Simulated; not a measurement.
# Tl3Se6Ge2, a composed functional: a self-consistent calculation at fixed positions

Program: an electronic-structure code (development build), plane waves with its own PAW datasets. The cell is a crystal's, with a point defect. It was generated, and needn't be a real material.

## Input

Lengths are in Å, energies in eV and positions fractional. Keys for the starting density, mixing and convergence are left out.

```yaml
crystal:
  lattice:
    - [0.085262, 6.555722, -0.17642]
    - [6.36676, -3.194876, 0.036003]
    - [-1.095998, 3.466041, -7.693546]
  atoms:
    - { symbol: Tl, position: [0.177756, 0.576398, 0.201319] }
    - { symbol: Se, position: [0.106237, 0.818382, 0.603531] }
    - { symbol: Se, position: [0.894331, 0.18474, 0.404804] }
    - { symbol: Ge, position: [0.143361, 0.07091, 0.807678] }
    - { symbol: Ge, position: [0.902116, 0.961284, 0.17404] }
    - { symbol: Se, position: [0.282767, 0.993316, 0.002407] }
    - { symbol: Se, position: [0.701866, 0.985028, 0.988166] }
    - { symbol: Tl, position: [0.5718, 0.804274, 0.635486] }
    - { symbol: Tl, position: [0.40913, 0.201664, 0.378617] }
    - { symbol: Se, position: [0.291978, 0.358527, 0.779048] }
    - { symbol: Se, position: [0.704548, 0.632442, 0.223557] }
kpoints:
  mp_grid: { grid: [3, 3, 3], shift: [0.0, 0.5, 0.0] }
magnetization:
  spin_polarized: false
scf:
  occupations: { method: cold, width: 0.2224 }
  lower_state_search: "off"
hamiltonian:
  pseudopotentials: { kind: paw }
  xc:
    exchange: { pbe: { weight: 1.0, kappa: 0.961, mu: 0.1471 } }
    correlation: pbesol
basis:
  ecutwfc: 420
```

## Result

- Free energy: -75179.1793 eV per cell, -6834.4708 eV per atom (its zero depends on the PAW datasets)
- Energy extrapolated to zero smearing: -75179.1842 eV per cell
- Valence electrons: 163
- k-points at the start of the run: 14
- Spin: not polarised

Electrons near each atom are the smooth valence density's integral over a sphere (radii in Å: Tl 1.40, Se 1.40, Ge 1.40). The spheres may overlap, only waves up to 11 Å⁻¹ are summed, and the values aren't ionic charges.

| Atom | Electrons |
|---|---|
| Tl 1 | 11.13 |
| Se 2 | 15.22 |
| Se 3 | 15.19 |
| Ge 4 | 14.15 |
| Ge 5 | 13.68 |
| Se 6 | 15.19 |
| Se 7 | 15.01 |
| Tl 8 | 11.18 |
| Tl 9 | 11.18 |
| Se 10 | 15.58 |
| Se 11 | 15.09 |

Long-wave Fourier components of the smooth valence density, as its integral over the cell times exp(-iG·r), in electrons:

| h k l | d, Å | Re | Im |
|---|---|---|---|
| 0 0 1 | 7.606 | 8.84 | -8.17 |
| 0 1 0 | 6.344 | 42.5 | 3.87 |
| 1 -1 1 | 5.579 | 10.6 | 9.29 |
| 1 0 0 | 5.533 | 11.4 | -13.4 |
| 1 0 1 | 5.468 | 29.4 | -9.27 |
| 0 1 -1 | 5.250 | 13.4 | -6.95 |
| 1 -1 0 | 5.185 | 29.7 | 5.02 |
| 0 1 1 | 4.565 | 20.4 | 13.5 |
| 1 -1 2 | 4.028 | -39.5 | 0.77 |
| 1 0 -1 | 3.879 | -37.3 | 3.23 |
| 1 0 2 | 3.812 | -0.17 | 3.37 |
| 0 0 2 | 3.803 | -12.8 | -4.97 |
| 1 -1 -1 | 3.608 | 3.35 | -3.95 |
| 1 1 0 | 3.584 | -1.25 | 3.72 |

This state isn't known to be the ground state.
